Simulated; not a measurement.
# H8Ru2Mg4, a composed functional: a self-consistent calculation at fixed positions

Program: an electronic-structure code (development build), plane waves with its own PAW datasets. The cell is a slab in vacuum. It was generated, and needn't be a real material.

## Input

Lengths are in Å, energies in eV and positions fractional. Keys for the starting density, mixing and convergence are left out.

```yaml
crystal:
  lattice:
    - [5.261618, 0.0, 0.0]
    - [-0.805471, 5.182514, 0.0]
    - [0.0, 0.0, 20.66725097]
  atoms:
    - { symbol: H, position: [0.243133, 0.696145, 0.58872131] }
    - { symbol: H, position: [0.706306, 0.268537, 0.471101] }
    - { symbol: H, position: [0.690241, 0.251025, 0.58084486] }
    - { symbol: H, position: [0.259191, 0.713826, 0.46538483] }
    - { symbol: Ru, position: [0.129114, 0.856172, 0.41417612] }
    - { symbol: Ru, position: [0.841232, 0.117877, 0.52775317] }
    - { symbol: H, position: [0.873436, 0.649489, 0.4112787] }
    - { symbol: H, position: [0.101035, 0.328131, 0.52737199] }
    - { symbol: H, position: [0.627408, 0.85949, 0.52814963] }
    - { symbol: H, position: [0.340901, 0.117397, 0.4113314] }
    - { symbol: Mg, position: [0.644955, 0.929212, 0.41184932] }
    - { symbol: Mg, position: [0.327102, 0.045928, 0.52801366] }
    - { symbol: Mg, position: [0.908005, 0.631684, 0.5264729] }
    - { symbol: Mg, position: [0.067055, 0.348464, 0.41196772] }
kpoints:
  mp_grid: { grid: [4, 4, 1], shift: [0.5, 0.5, 0.0] }
magnetization:
  spin_polarized: false
scf:
  occupations: { method: fermi_dirac }
  lower_state_search: "off"
hamiltonian:
  pseudopotentials: { kind: paw }
  xc: { exchange: { b88: 0.36, slater: 0.64 }, correlation: pbe }
efield:
  axis: 3
  dipole_correction: true
  amplitude: -0.035
basis:
  ecutwfc: 420
```

## Result

- Free energy: -19283.3949 eV per cell, -1377.3854 eV per atom (its zero depends on the PAW datasets)
- Energy extrapolated to zero smearing: -19283.3516 eV per cell
- Valence electrons: 80
- k-points at the start of the run: 8
- Spin: not polarised

Electrons near each atom are the smooth valence density's integral over a sphere (radii in Å: H 0.66, Ru 1.40, Mg 1.40). The spheres may overlap, only waves up to 11 Å⁻¹ are summed, and the values aren't ionic charges.

| Atom | Electrons |
|---|---|
| H 1 | 0.53 |
| H 2 | 0.68 |
| H 3 | 0.69 |
| H 4 | 0.76 |
| Ru 5 | 15.72 |
| Ru 6 | 15.81 |
| H 7 | 0.74 |
| H 8 | 0.72 |
| H 9 | 0.72 |
| H 10 | 0.72 |
| Mg 11 | 9.14 |
| Mg 12 | 9.15 |
| Mg 13 | 9.14 |
| Mg 14 | 9.12 |

Long-wave Fourier components of the smooth valence density, as the integral over the cell of the density times exp(-iG·r), in electrons:

| h k l | d, Å | Re | Im |
|---|---|---|---|
| 0 0 1 | 20.667 | -72.7 | -12.4 |
| 0 0 2 | 10.334 | 53.6 | 19.1 |
| 0 0 3 | 6.889 | -29.1 | -16.6 |
| 1 0 0 | 5.199 | 22.1 | 1.71 |
| 0 1 0 | 5.183 | 23.1 | 2.15 |
| 0 0 4 | 5.167 | 6.55 | 5.73 |
| 1 0 1 | 5.042 | -24.7 | -6.98 |
| 1 0 -1 | 5.042 | -15.4 | 1.95 |
| 0 1 1 | 5.027 | -16.5 | -4.84 |
| 0 1 -1 | 5.027 | -25.8 | 2.50 |
| 1 0 2 | 4.644 | 22.8 | 11.6 |
| 1 0 -2 | 4.644 | 6.57 | -2.42 |
| 0 1 2 | 4.633 | 7.96 | 4.22 |
| 0 1 -2 | 4.633 | 23.9 | -6.89 |

This state isn't known to be the ground state.
